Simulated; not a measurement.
# Se4BeNb2, PBE: a self-consistent calculation at fixed positions

Program: an electronic-structure code (development build), plane waves with its own PAW datasets. The cell is a known structure type with other elements put in, then strained and with its atoms displaced. It was generated, and needn't be a real material.

## Input

Lengths are in Å, energies in eV and positions fractional. Keys for the starting density, mixing and convergence are left out.

```yaml
crystal:
  lattice:
    - [-0.004506, 3.366732, -0.005925]
    - [3.854866, -1.697863, 5.343383]
    - [2.986221, 0.005416, -5.368269]
  atoms:
    - { symbol: Se, position: [0.63473, 0.294897, 0.002579] }
    - { symbol: Se, position: [0.422873, 0.734785, 0.043825] }
    - { symbol: Be, position: [0.935227, 0.990256, 0.981433] }
    - { symbol: Se, position: [0.919756, 0.81096, 0.545521] }
    - { symbol: Se, position: [0.10399, 0.215358, 0.488007] }
    - { symbol: Nb, position: [0.233916, 0.50104, 0.313639] }
    - { symbol: Nb, position: [0.76172, 0.492888, 0.695683] }
kpoints:
  mp_grid: { grid: [6, 3, 3], shift: [0.0, 0.5, 0.5] }
magnetization:
  spin_polarized: false
scf:
  occupations: { method: fermi_dirac }
  lower_state_search: "off"
hamiltonian:
  pseudopotentials: { kind: paw }
  xc: pbe
basis:
  ecutwfc: 420
```

## Result

- Free energy: -31077.3198 eV per cell, -4439.6171 eV per atom (its zero depends on the PAW datasets)
- Energy extrapolated to zero smearing: -31077.2859 eV per cell
- Valence electrons: 92
- k-points at the start of the run: 28
- Spin: not polarised

Electrons near each atom are the smooth valence density's integral over a sphere (radii in Å: Se 1.40, Be 1.31, Nb 1.40). The spheres may overlap, only waves up to 11 Å⁻¹ are summed, and the values aren't ionic charges.

| Atom | Electrons |
|---|---|
| Se 1 | 15.35 |
| Se 2 | 15.25 |
| Be 3 | 1.61 |
| Se 4 | 15.25 |
| Se 5 | 15.42 |
| Nb 6 | 11.72 |
| Nb 7 | 11.70 |

Long-wave Fourier components of the smooth valence density, as its integral over the cell times exp(-iG·r), in electrons:

| h k l | d, Å | Re | Im |
|---|---|---|---|
| 0 1 0 | 5.963 | -17.1 | -0.52 |
| 0 0 1 | 5.562 | -6.31 | -0.76 |
| 0 1 -1 | 5.356 | -3.72 | -0.25 |
| 0 1 1 | 3.409 | -5.36 | 2.44 |
| 0 2 -1 | 3.268 | -3.27 | -0.73 |
| 1 -1 0 | 3.244 | 5.93 | 1.31 |
| 1 0 0 | 3.237 | 3.12 | 2.09 |
| 0 1 -2 | 3.068 | 0.15 | -1.35 |
| 0 2 0 | 2.981 | -23.6 | 7.34 |
| 1 -1 1 | 2.954 | -7.61 | 2.84 |
| 1 0 -1 | 2.949 | -18.4 | 0.74 |
| 0 0 2 | 2.781 | 29.4 | -9.19 |
| 0 2 -2 | 2.678 | -44.4 | -3.51 |
| 1 -1 -1 | 2.671 | -38.9 | -2.81 |

This state isn't known to be the ground state.
